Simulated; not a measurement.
# O3Cu2Sr, PBE: a self-consistent calculation at fixed positions

Program: an electronic-structure code (development build), plane waves with its own PAW datasets. The cell matches entry 4124613 of the Crystallography Open Database, at 1.008 times its volume per atom.

## Input

Lengths are in Å, energies in eV and positions fractional. Keys for the starting density, mixing and convergence are left out.

```yaml
crystal:
  lattice:
    - [1.97083933, 5.79671308, 0.0]
    - [1.97083933, -5.79671308, 0.0]
    - [0.0, 0.0, -3.5018205]
  atoms:
    - { symbol: O, position: [0.5, 0.5, 0.0] }
    - { symbol: Cu, position: [0.3342, 0.6658, 0.0], spin: 1.0 }
    - { symbol: Cu, position: [0.6658, 0.3342, 0.0], spin: 1.0 }
    - { symbol: O, position: [0.1699, 0.8301, 0.0] }
    - { symbol: O, position: [0.8301, 0.1699, 0.0] }
    - { symbol: Sr, position: [0.0, 0.0, 0.5] }
kpoints:
  mp_grid: { grid: [5, 5, 5], shift: [0.0, 0.0, 0.5] }
magnetization:
  spin_polarized: true
scf:
  occupations: { method: fermi_dirac, width: 0.0121 }
hamiltonian:
  pseudopotentials: { kind: paw }
  xc: pbe
total_charge: 1
basis:
  ecutwfc: 420
```

## Result

- Free energy: -18506.3904 eV per cell, -3084.3984 eV per atom (its zero depends on the PAW datasets)
- Energy extrapolated to zero smearing: -18506.3896 eV per cell
- Valence electrons: 65
- k-points at the start of the run: 27
- Spin: collinear
- Total spin moment of the cell: about 0.1 μB

Electrons near each atom are the smooth valence density's integral over a sphere (radii in Å: O 0.95, Cu 1.40, Sr 1.40). The spheres may overlap, only waves up to 11 Å⁻¹ are summed, and the values aren't ionic charges. The spin moments are the program's own, from other spheres that don't overlap.

| Atom | Electrons | Spin moment, μB |
|---|---|---|
| O 1 | 5.60 | 0.01 |
| Cu 2 | 18.94 | 0.01 |
| Cu 3 | 18.94 | 0.01 |
| O 4 | 5.56 | 0.01 |
| O 5 | 5.56 | 0.01 |
| Sr 6 | 8.07 | 0.00 |

Long-wave Fourier components of the smooth valence density, as its integral over the cell times exp(-iG·r), in electrons:

| h k l | d, Å | Re | Im |
|---|---|---|---|
| 1 -1 0 | 5.797 | -9.62 | 0.00 |
| 0 1 0 | 3.732 | -10.1 | 0.00 |
| 1 0 0 | 3.732 | -10.1 | 0.00 |
| 0 0 1 | 3.502 | 39.6 | 0.00 |
| 1 -1 1 | 2.997 | -19.0 | 0.00 |
| 1 -1 -1 | 2.997 | -19.0 | 0.00 |
| 2 -2 0 | 2.898 | -9.48 | 0.00 |
| 1 -2 0 | 2.760 | 19.2 | 0.00 |
| 2 -1 0 | 2.760 | 19.2 | 0.00 |
| 0 1 1 | 2.554 | -17.4 | 0.00 |
| 0 1 -1 | 2.554 | -17.4 | 0.00 |
| 1 0 1 | 2.554 | -17.4 | 0.00 |
| 1 0 -1 | 2.554 | -17.4 | 0.00 |
| 2 -2 1 | 2.233 | -15.2 | 0.00 |

This state isn't known to be the ground state.
